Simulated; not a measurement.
# Mg2Pb2Li4, RPBE: a self-consistent calculation at fixed positions

Program: an electronic-structure code (development build), plane waves with its own PAW datasets. The cell is strained, with displaced atoms. It was generated, and needn't be a real material.

## Input

Lengths are in Å, energies in eV and positions fractional. Keys for the starting density, mixing and convergence are left out.

```yaml
crystal:
  lattice:
    - [-3.344058, 6.691836, 3.401346]
    - [3.405006, 0.014211, 3.433872]
    - [3.427668, 3.391949, -0.008451]
  atoms:
    - { symbol: Mg, position: [0.014425, 0.995965, 0.04798] }
    - { symbol: Mg, position: [0.489515, 0.530766, 0.985249] }
    - { symbol: Pb, position: [0.239528, 0.721627, 0.487517] }
    - { symbol: Pb, position: [0.743943, 0.315198, 0.46691] }
    - { symbol: Li, position: [0.154547, 0.416048, 0.217975] }
    - { symbol: Li, position: [0.625365, 0.864415, 0.256409] }
    - { symbol: Li, position: [0.355971, 0.107178, 0.781231] }
    - { symbol: Li, position: [0.891683, 0.618464, 0.766125] }
kpoints:
  mp_grid: { grid: [3, 4, 5], shift: [0.0, 0.5, 0.5] }
magnetization:
  spin_polarized: false
scf:
  occupations: { method: fermi_dirac, width: 0.0157 }
  lower_state_search: "off"
hamiltonian:
  pseudopotentials: { kind: paw }
  xc: rpbe
basis:
  ecutwfc: 420
```

## Result

- Free energy: -28519.5455 eV per cell, -3564.9432 eV per atom (its zero depends on the PAW datasets)
- Energy extrapolated to zero smearing: -28519.5452 eV per cell
- Valence electrons: 60
- k-points at the start of the run: 30
- Spin: not polarised

Electrons near each atom are the smooth valence density's integral over a sphere (radii in Å: Mg 1.40, Pb 1.40, Li 1.40). The spheres may overlap, only waves up to 11 Å⁻¹ are summed, and the values aren't ionic charges.

| Atom | Electrons |
|---|---|
| Mg 1 | 8.85 |
| Mg 2 | 8.82 |
| Pb 3 | 12.19 |
| Pb 4 | 12.10 |
| Li 5 | 2.82 |
| Li 6 | 2.73 |
| Li 7 | 2.77 |
| Li 8 | 2.74 |

Long-wave Fourier components of the smooth valence density, as the integral over the cell of the density times exp(-iG·r), in electrons:

| h k l | d, Å | Re | Im |
|---|---|---|---|
| 1 0 0 | 7.782 | 0.38 | -2.16 |
| 0 1 0 | 4.131 | -5.88 | 3.09 |
| 0 1 1 | 4.118 | 4.37 | -1.17 |
| 1 0 1 | 4.094 | 0.78 | -4.05 |
| 0 0 1 | 3.951 | -2.55 | -4.36 |
| 1 1 1 | 3.938 | -3.03 | -4.62 |
| 1 -1 0 | 3.916 | -2.92 | -1.92 |
| 2 0 0 | 3.891 | -4.20 | -2.30 |
| 1 1 0 | 3.430 | 23.4 | -2.07 |
| 1 -1 -1 | 3.401 | 23.3 | 3.01 |
| 2 0 1 | 3.365 | 22.3 | 3.26 |
| 1 0 -1 | 3.140 | -1.28 | 0.68 |
| 2 1 1 | 3.116 | -4.81 | -5.14 |
| 2 -1 0 | 3.088 | 3.70 | -3.36 |

This state isn't known to be the ground state.
